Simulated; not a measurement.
# Lu2Fe4, r2SCAN: a self-consistent calculation at fixed positions

Program: an electronic-structure code (development build), plane waves with its own PAW datasets. The cell is a known structure type with other elements put in, at an estimated volume. It was generated, and needn't be a real material.

## Input

Lengths are in Å, energies in eV and positions fractional. Keys for the starting density, mixing and convergence are left out.

```yaml
crystal:
  lattice:
    - [0.0, 3.554389, 3.554389]
    - [3.554389, 0.0, 3.554389]
    - [3.554389, 3.554389, 0.0]
  atoms:
    - { symbol: Lu, position: [0.0, 0.0, 0.0] }
    - { symbol: Lu, position: [0.25, 0.25, 0.25] }
    - { symbol: Fe, position: [0.625, 0.625, 0.625] }
    - { symbol: Fe, position: [0.125, 0.625, 0.625] }
    - { symbol: Fe, position: [0.625, 0.625, 0.125] }
    - { symbol: Fe, position: [0.625, 0.125, 0.625] }
kpoints:
  mp_grid: { grid: [5, 5, 5], shift: [0.0, 0.0, 0.0] }
magnetization:
  spin_polarized: false
scf:
  occupations: { method: gaussian, width: 0.0817 }
  lower_state_search: "off"
hamiltonian:
  pseudopotentials: { kind: paw }
  xc: r2scan
basis:
  ecutwfc: 500
```

## Result

- Free energy: -47428.5739 eV per cell, -7904.7623 eV per atom (its zero depends on the PAW datasets)
- Energy extrapolated to zero smearing: -47428.5550 eV per cell
- Valence electrons: 114
- k-points at the start of the run: 10
- Spin: not polarised

Electrons near each atom are the smooth valence density's integral over a sphere (radii in Å: Lu 1.40, Fe 1.40). The spheres may overlap, only waves up to 11 Å⁻¹ are summed, and the values aren't ionic charges.

| Atom | Electrons |
|---|---|
| Lu 1 | 23.06 |
| Lu 2 | 23.06 |
| Fe 3 | 15.89 |
| Fe 4 | 15.89 |
| Fe 5 | 15.89 |
| Fe 6 | 15.89 |

Long-wave Fourier components of the smooth valence density, as its integral over the cell times exp(-iG·r), in electrons:

| h k l | d, Å | Re | Im |
|---|---|---|---|
| 1 1 1 | 4.104 | 1.28 | 1.28 |
| 0 0 1 | 4.104 | 1.28 | -1.28 |
| 0 1 0 | 4.104 | 1.28 | -1.28 |
| 1 0 0 | 4.104 | 1.28 | -1.28 |
| 1 1 2 | 2.513 | 30.5 | 0.00 |
| 1 2 1 | 2.513 | 30.5 | 0.00 |
| 1 -1 0 | 2.513 | 30.5 | 0.00 |
| 2 1 1 | 2.513 | 30.5 | 0.00 |
| 0 1 -1 | 2.513 | 30.5 | 0.00 |
| 1 0 -1 | 2.513 | 30.5 | 0.00 |
| 0 1 2 | 2.143 | 26.1 | 26.1 |
| 0 2 1 | 2.143 | 26.1 | 26.1 |
| 1 0 2 | 2.143 | 26.1 | 26.1 |
| 1 1 -1 | 2.143 | 26.1 | -26.1 |

This state isn't known to be the ground state.
